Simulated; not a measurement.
# NaBeCo3, PBE: a self-consistent calculation at fixed positions

Program: an electronic-structure code (development build), plane waves with its own PAW datasets. The cell is a known structure type with other elements put in, at an estimated volume. It was generated, and needn't be a real material.

## Input

Lengths are in Å, energies in eV and positions fractional. Keys for the starting density, mixing and convergence are left out.

```yaml
crystal:
  lattice:
    - [3.507823, 0.0, 0.0]
    - [0.0, 3.507823, 0.0]
    - [0.0, 0.0, 3.507823]
  atoms:
    - { symbol: Na, position: [0.5, 0.5, 0.5] }
    - { symbol: Be, position: [0.0, 0.0, 0.0] }
    - { symbol: Co, position: [0.0, 0.0, 0.5] }
    - { symbol: Co, position: [0.5, 0.0, 0.0] }
    - { symbol: Co, position: [0.0, 0.5, 0.0] }
kpoints:
  mp_grid: { grid: [5, 5, 5], shift: [0.0, 0.0, 0.0] }
magnetization:
  spin_polarized: false
scf:
  occupations: { method: tetrahedron }
  lower_state_search: "off"
hamiltonian:
  pseudopotentials: { kind: paw }
  xc: pbe
basis:
  ecutwfc: 420
```

## Result

- Free energy: -16949.3220 eV per cell, -3389.8644 eV per atom (its zero depends on the PAW datasets)
- Valence electrons: 62
- k-points at the start of the run: 10
- Spin: not polarised

Electrons near each atom are the smooth valence density's integral over a sphere (radii in Å: Na 1.40, Be 1.31, Co 1.39). The spheres may overlap, only waves up to 11 Å⁻¹ are summed, and the values aren't ionic charges.

| Atom | Electrons |
|---|---|
| Na 1 | 9.53 |
| Be 2 | 7.43 |
| Co 3 | 17.68 |
| Co 4 | 17.68 |
| Co 5 | 17.68 |

Long-wave Fourier components of the smooth valence density, as its integral over the cell times exp(-iG·r), in electrons:

| h k l | d, Å | Re | Im |
|---|---|---|---|
| 0 0 1 | 3.508 | 7.45 | 0.00 |
| 0 1 0 | 3.508 | 7.45 | 0.00 |
| 1 0 0 | 3.508 | 7.45 | 0.00 |
| 0 1 1 | 2.480 | -4.72 | 0.00 |
| 0 1 -1 | 2.480 | -4.72 | 0.00 |
| 1 0 1 | 2.480 | -4.72 | 0.00 |
| 1 0 -1 | 2.480 | -4.72 | 0.00 |
| 1 1 0 | 2.480 | -4.72 | 0.00 |
| 1 -1 0 | 2.480 | -4.72 | 0.00 |
| 1 1 1 | 2.025 | -34.2 | 0.00 |
| 1 1 -1 | 2.025 | -34.2 | 0.00 |
| 1 -1 1 | 2.025 | -34.2 | 0.00 |
| 1 -1 -1 | 2.025 | -34.2 | 0.00 |
| 0 0 2 | 1.754 | 30.1 | 0.00 |

This state isn't known to be the ground state.
